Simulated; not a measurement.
# Pt2DySi2, r2SCAN: a self-consistent calculation at fixed positions

Program: an electronic-structure code (development build), plane waves with its own PAW datasets. The cell is strained, with displaced atoms. It was generated, and needn't be a real material.

## Input

Lengths are in Å, energies in eV and positions fractional. Keys for the starting density, mixing and convergence are left out.

```yaml
crystal:
  lattice:
    - [0.000821, 4.047106, -0.026038]
    - [4.010457, 0.000821, -0.018277]
    - [2.027231, 2.054724, -4.773526]
  atoms:
    - { symbol: Pt, position: [0.779496, 0.242266, 0.48834] }
    - { symbol: Pt, position: [0.256198, 0.747241, 0.510911] }
    - { symbol: Dy, position: [0.976015, 0.006169, 0.016025] }
    - { symbol: Si, position: [0.34813, 0.323101, 0.270765] }
    - { symbol: Si, position: [0.604609, 0.648194, 0.732067] }
kpoints:
  mp_grid: { grid: [5, 5, 4], shift: [0.0, 0.5, 0.0] }
magnetization:
  spin_polarized: false
scf:
  occupations: { method: fermi_dirac }
  lower_state_search: standard
hamiltonian:
  pseudopotentials: { kind: paw }
  xc: r2scan
basis:
  ecutwfc: 500
```

## Result

- Free energy: -36968.3297 eV per cell, -7393.6659 eV per atom (its zero depends on the PAW datasets)
- Energy extrapolated to zero smearing: -36968.1775 eV per cell
- Valence electrons: 64
- k-points at the start of the run: 51
- Spin: not polarised

Electrons near each atom are the smooth valence density's integral over a sphere (radii in Å: Pt 1.40, Dy 1.40, Si 1.40). The spheres may overlap, only waves up to 11 Å⁻¹ are summed, and the values aren't ionic charges.

| Atom | Electrons |
|---|---|
| Pt 1 | 17.74 |
| Pt 2 | 17.76 |
| Dy 3 | 17.94 |
| Si 4 | 4.68 |
| Si 5 | 4.50 |

Long-wave Fourier components of the smooth valence density, as its integral over the cell times exp(-iG·r), in electrons:

| h k l | d, Å | Re | Im |
|---|---|---|---|
| 0 0 1 | 4.751 | -13.5 | -1.70 |
| 1 0 1 | 3.741 | 12.2 | 0.42 |
| 0 1 1 | 3.707 | 9.27 | -2.33 |
| 1 0 0 | 3.706 | 13.7 | 1.60 |
| 0 1 0 | 3.683 | 13.0 | -0.73 |
| 1 1 1 | 2.849 | -6.81 | 2.25 |
| 1 -1 0 | 2.848 | -6.77 | 5.46 |
| 1 0 2 | 2.510 | 10.6 | -0.28 |
| 0 1 2 | 2.497 | 14.2 | -2.42 |
| 1 0 -1 | 2.479 | 8.78 | 3.15 |
| 0 1 -1 | 2.475 | 12.7 | 0.79 |
| 1 1 2 | 2.460 | 28.1 | -2.31 |
| 1 -1 1 | 2.446 | 27.5 | -1.61 |
| 1 -1 -1 | 2.440 | 27.2 | 0.49 |

This state isn't known to be the ground state.
